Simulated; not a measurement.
# Ca4Sn, r2SCAN: a self-consistent calculation at fixed positions

Program: an electronic-structure code (development build), plane waves with its own PAW datasets. The cell is a known structure type with other elements put in, then strained and with its atoms displaced. It was generated, and needn't be a real material.

## Input

Lengths are in Å, energies in eV and positions fractional. Keys for the starting density, mixing and convergence are left out.

```yaml
crystal:
  lattice:
    - [5.171677, -0.016954, 0.031379]
    - [-0.016954, 5.152034, 0.000151]
    - [0.031379, 0.000151, 5.1755]
  atoms:
    - { symbol: Ca, position: [0.997239, 0.99075, 0.010388] }
    - { symbol: Sn, position: [0.507075, 0.500467, 0.4956] }
    - { symbol: Ca, position: [0.004536, 0.506956, 0.503533] }
    - { symbol: Ca, position: [0.492949, 0.019243, 0.488041] }
    - { symbol: Ca, position: [0.497552, 0.504491, 0.004583] }
kpoints:
  mp_grid: { grid: [4, 4, 4], shift: [0.5, 0.5, 0.0] }
magnetization:
  spin_polarized: false
scf:
  occupations: { method: fermi_dirac }
  lower_state_search: "off"
hamiltonian:
  pseudopotentials: { kind: paw }
  xc: r2scan
basis:
  ecutwfc: 500
```

## Result

- Free energy: -13321.5164 eV per cell, -2664.3033 eV per atom (its zero depends on the PAW datasets)
- Energy extrapolated to zero smearing: -13321.4141 eV per cell
- Valence electrons: 54
- k-points at the start of the run: 32
- Spin: not polarised

Electrons near each atom are the smooth valence density's integral over a sphere (radii in Å: Ca 1.40, Sn 1.40). The spheres may overlap, only waves up to 11 Å⁻¹ are summed, and the values aren't ionic charges.

| Atom | Electrons |
|---|---|
| Ca 1 | 8.39 |
| Sn 2 | 13.00 |
| Ca 3 | 8.73 |
| Ca 4 | 8.75 |
| Ca 5 | 8.73 |

Long-wave Fourier components of the smooth valence density, as its integral over the cell times exp(-iG·r), in electrons:

| h k l | d, Å | Re | Im |
|---|---|---|---|
| 0 0 1 | 5.175 | -11.7 | -1.48 |
| 1 0 0 | 5.171 | -11.7 | -0.04 |
| 0 1 0 | 5.152 | -11.7 | 0.08 |
| 1 0 1 | 3.680 | 9.56 | 0.71 |
| 1 -1 0 | 3.662 | 9.64 | -1.55 |
| 0 1 1 | 3.651 | 9.56 | 0.46 |
| 0 1 -1 | 3.651 | 9.63 | 1.59 |
| 1 1 0 | 3.638 | 9.54 | 0.90 |
| 1 0 -1 | 3.636 | 9.50 | -0.62 |
| 1 -1 1 | 3.001 | 13.9 | 0.90 |
| 1 1 1 | 2.988 | 14.0 | -0.56 |
| 1 -1 -1 | 2.977 | 14.0 | 1.81 |
| 1 1 -1 | 2.964 | 13.9 | 0.33 |
| 0 0 2 | 2.588 | 26.6 | 0.02 |

This state isn't known to be the ground state.
